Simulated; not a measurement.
# N4B2Li6, r2SCAN: a self-consistent calculation at fixed positions

Program: an electronic-structure code (development build), plane waves with its own PAW datasets. The cell is strained, with displaced atoms. It was generated, and needn't be a real material.

## Input

Lengths are in Å, energies in eV and positions fractional. Keys for the starting density, mixing and convergence are left out.

```yaml
crystal:
  lattice:
    - [4.567894, -0.00281, 0.001527]
    - [-0.00281, 4.558604, 0.00022]
    - [0.00173, 0.00025, 5.171715]
  atoms:
    - { symbol: "N", position: [0.191447, 0.172061, 0.980493] }
    - { symbol: "N", position: [0.330489, 0.702388, 0.476156] }
    - { symbol: "N", position: [0.794408, 0.789642, 0.011721] }
    - { symbol: "N", position: [0.699724, 0.2848, 0.507189] }
    - { symbol: B, position: [0.005245, 0.990504, 0.003953] }
    - { symbol: B, position: [0.47862, 0.474334, 0.521909] }
    - { symbol: Li, position: [0.992385, 0.99878, 0.498126] }
    - { symbol: Li, position: [0.498279, 0.482063, 0.037825] }
    - { symbol: Li, position: [0.989886, 0.481539, 0.260452] }
    - { symbol: Li, position: [0.022454, 0.509624, 0.757233] }
    - { symbol: Li, position: [0.484863, 0.00039, 0.242874] }
    - { symbol: Li, position: [0.545596, 0.999413, 0.794388] }
kpoints:
  mp_grid: { grid: [4, 4, 4], shift: [0.0, 0.0, 0.0] }
magnetization:
  spin_polarized: false
scf:
  occupations: { method: tetrahedron }
  lower_state_search: "off"
hamiltonian:
  pseudopotentials: { kind: paw }
  xc: r2scan
basis:
  ecutwfc: 500
```

## Result

- Free energy: -3092.9488 eV per cell, -257.7457 eV per atom (its zero depends on the PAW datasets)
- Valence electrons: 44
- k-points at the start of the run: 36
- Spin: not polarised

Electrons near each atom are the smooth valence density's integral over a sphere (radii in Å: N 1.02, B 1.15, Li 1.40). The spheres may overlap, only waves up to 11 Å⁻¹ are summed, and the values aren't ionic charges.

| Atom | Electrons |
|---|---|
| N 1 | 5.38 |
| N 2 | 5.25 |
| N 3 | 5.23 |
| N 4 | 5.20 |
| B 5 | 5.12 |
| B 6 | 4.78 |
| Li 7 | 3.27 |
| Li 8 | 3.20 |
| Li 9 | 3.31 |
| Li 10 | 3.26 |
| Li 11 | 3.59 |
| Li 12 | 3.65 |

Long-wave Fourier components of the smooth valence density, as its integral over the cell times exp(-iG·r), in electrons:

| h k l | d, Å | Re | Im |
|---|---|---|---|
| 0 0 1 | 5.172 | 0.66 | -0.70 |
| 1 0 0 | 4.568 | -0.64 | 0.54 |
| 0 1 0 | 4.559 | 1.01 | -0.23 |
| 1 0 1 | 3.425 | 3.79 | 0.61 |
| 1 0 -1 | 3.422 | 4.32 | -0.74 |
| 0 1 1 | 3.420 | 5.70 | 1.03 |
| 0 1 -1 | 3.420 | 3.52 | 0.16 |
| 1 -1 0 | 3.229 | 0.52 | 0.59 |
| 1 1 0 | 3.225 | 0.52 | -0.21 |
| 1 -1 1 | 2.739 | 11.0 | -1.22 |
| 1 -1 -1 | 2.738 | 11.6 | -1.55 |
| 1 1 1 | 2.737 | -13.1 | -1.11 |
| 1 1 -1 | 2.736 | -11.2 | 0.05 |
| 0 0 2 | 2.586 | 10.6 | 1.04 |

This state isn't known to be the ground state.
